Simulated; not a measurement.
# CdCO2, r2SCAN0: a self-consistent calculation at fixed positions

Program: an electronic-structure code (development build), plane waves with its own PAW datasets. The cell is a known structure type with other elements put in, at an estimated volume. It was generated, and needn't be a real material.

## Input

Lengths are in Å, energies in eV and positions fractional. Keys for the starting density, mixing and convergence are left out.

```yaml
crystal:
  lattice:
    - [3.501345, 0.0, 0.0]
    - [-1.750673, 3.032259, 0.0]
    - [0.0, -2.021502, 4.810106]
  atoms:
    - { symbol: Cd, position: [0.0, 0.0, 0.0] }
    - { symbol: C, position: [0.5, 0.0, 0.5] }
    - { symbol: O, position: [0.4175, 0.835, 0.2525] }
    - { symbol: O, position: [0.5825, 0.165, 0.7475] }
kpoints:
  mp_grid: { grid: [4, 4, 2], shift: [0, 0, 0] }
magnetization:
  spin_polarized: false
scf:
  occupations: { method: cold, width: 0.0833 }
hamiltonian:
  pseudopotentials: { kind: paw }
  xc: r2scan0
basis:
  ecutwfc: 500
```

## Result

The hybrid ran on the mesh above. Its free energy and density were then corrected to a 6×6×4 mesh, by adding the change that an r2SCAN run showed between the two meshes.

- Free energy: -9649.4201 eV per cell, -2412.3550 eV per atom (its zero depends on the PAW datasets)
- Valence electrons: 36
- k-points at the start of the run: 14
- Spin: not polarised

Electrons near each atom are the smooth valence density's integral over a sphere (radii in Å: Cd 1.40, C 1.06, O 0.95). The spheres may overlap, only waves up to 11 Å⁻¹ are summed, and the values aren't ionic charges.

| Atom | Electrons |
|---|---|
| Cd 1 | 18.85 |
| C 2 | 5.81 |
| O 3 | 6.06 |
| O 4 | 6.06 |

Long-wave Fourier components of the smooth valence density, as its integral over the cell times exp(-iG·r), in electrons:

| h k l | d, Å | Re | Im |
|---|---|---|---|
| 0 0 1 | 4.810 | 13.7 | 0.00 |
| 0 1 -1 | 2.967 | 3.82 | 0.00 |
| 1 0 0 | 2.967 | 3.80 | 0.00 |
| 1 -1 0 | 2.967 | 3.80 | 0.00 |
| 0 1 0 | 2.795 | 19.0 | 0.00 |
| 1 0 -1 | 2.795 | 19.1 | 0.00 |
| 1 -1 1 | 2.795 | 19.1 | 0.00 |
| 0 0 2 | 2.405 | 5.45 | 0.00 |
| 0 1 -2 | 2.321 | 9.02 | 0.00 |
| 1 0 1 | 2.321 | 9.03 | 0.00 |
| 1 -1 -1 | 2.321 | 9.03 | 0.00 |
| 1 0 -2 | 2.091 | 14.1 | 0.00 |
| 1 -1 2 | 2.091 | 14.1 | 0.00 |
| 0 1 1 | 2.091 | 14.1 | 0.00 |

This state isn't known to be the ground state.
